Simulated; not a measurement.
# YRh3B, r2SCAN: a self-consistent calculation at fixed positions

Program: an electronic-structure code (development build), plane waves with its own PAW datasets. The cell is disordered. It was generated, and needn't be a real material.

## Input

Lengths are in Å, energies in eV and positions fractional. Keys for the starting density, mixing and convergence are left out.

```yaml
crystal:
  lattice:
    - [4.115846, 0.575044, -0.166118]
    - [0.441081, 4.449225, 0.401572]
    - [1.352234, 0.671578, 4.49925]
  atoms:
    - { symbol: "Y", position: [0.361268, 0.973546, 0.810308] }
    - { symbol: Rh, position: [0.254492, 0.581734, 0.484956] }
    - { symbol: Rh, position: [0.749969, 0.383501, 0.851307] }
    - { symbol: Rh, position: [0.80723, 0.728729, 0.190896] }
    - { symbol: B, position: [0.708912, 0.188136, 0.326401] }
kpoints:
  mp_grid: { grid: [5, 4, 4], shift: [0.5, 0.5, 0.5] }
magnetization:
  spin_polarized: false
scf:
  occupations: { method: methfessel_paxton, width: 0.1282 }
  lower_state_search: "off"
hamiltonian:
  pseudopotentials: { kind: paw }
  xc: r2scan
basis:
  ecutwfc: 500
```

## Result

- Free energy: -23261.9185 eV per cell, -4652.3837 eV per atom (its zero depends on the PAW datasets)
- Energy extrapolated to zero smearing: -23261.9184 eV per cell
- Valence electrons: 65
- k-points at the start of the run: 40
- Spin: not polarised

Electrons near each atom are the smooth valence density's integral over a sphere (radii in Å: Y 1.40, Rh 1.40, B 1.15). The spheres may overlap, only waves up to 11 Å⁻¹ are summed, and the values aren't ionic charges.

| Atom | Electrons |
|---|---|
| Y 1 | 9.14 |
| Rh 2 | 16.44 |
| Rh 3 | 16.48 |
| Rh 4 | 16.50 |
| B 5 | 2.60 |

Long-wave Fourier components of the smooth valence density, as its integral over the cell times exp(-iG·r), in electrons:

| h k l | d, Å | Re | Im |
|---|---|---|---|
| 0 0 1 | 4.481 | 1.32 | 2.17 |
| 0 1 0 | 4.275 | -15.5 | 10.2 |
| 1 0 0 | 3.950 | -0.77 | 8.63 |
| 0 1 1 | 3.468 | 22.2 | -4.88 |
| 1 0 1 | 3.347 | 5.89 | 13.2 |
| 1 1 0 | 3.194 | 0.64 | -0.10 |
| 1 1 1 | 3.135 | 8.32 | -3.73 |
| 0 1 -1 | 2.818 | -8.22 | -4.59 |
| 1 0 -1 | 2.687 | -3.30 | 22.6 |
| 1 -1 0 | 2.676 | -6.92 | -5.85 |
| 1 -1 1 | 2.318 | 6.72 | -26.0 |
| 1 -1 -1 | 2.278 | -1.82 | -0.41 |
| 1 1 -1 | 2.271 | -14.9 | -20.1 |
| 0 0 2 | 2.240 | -3.34 | 6.66 |

This state isn't known to be the ground state.
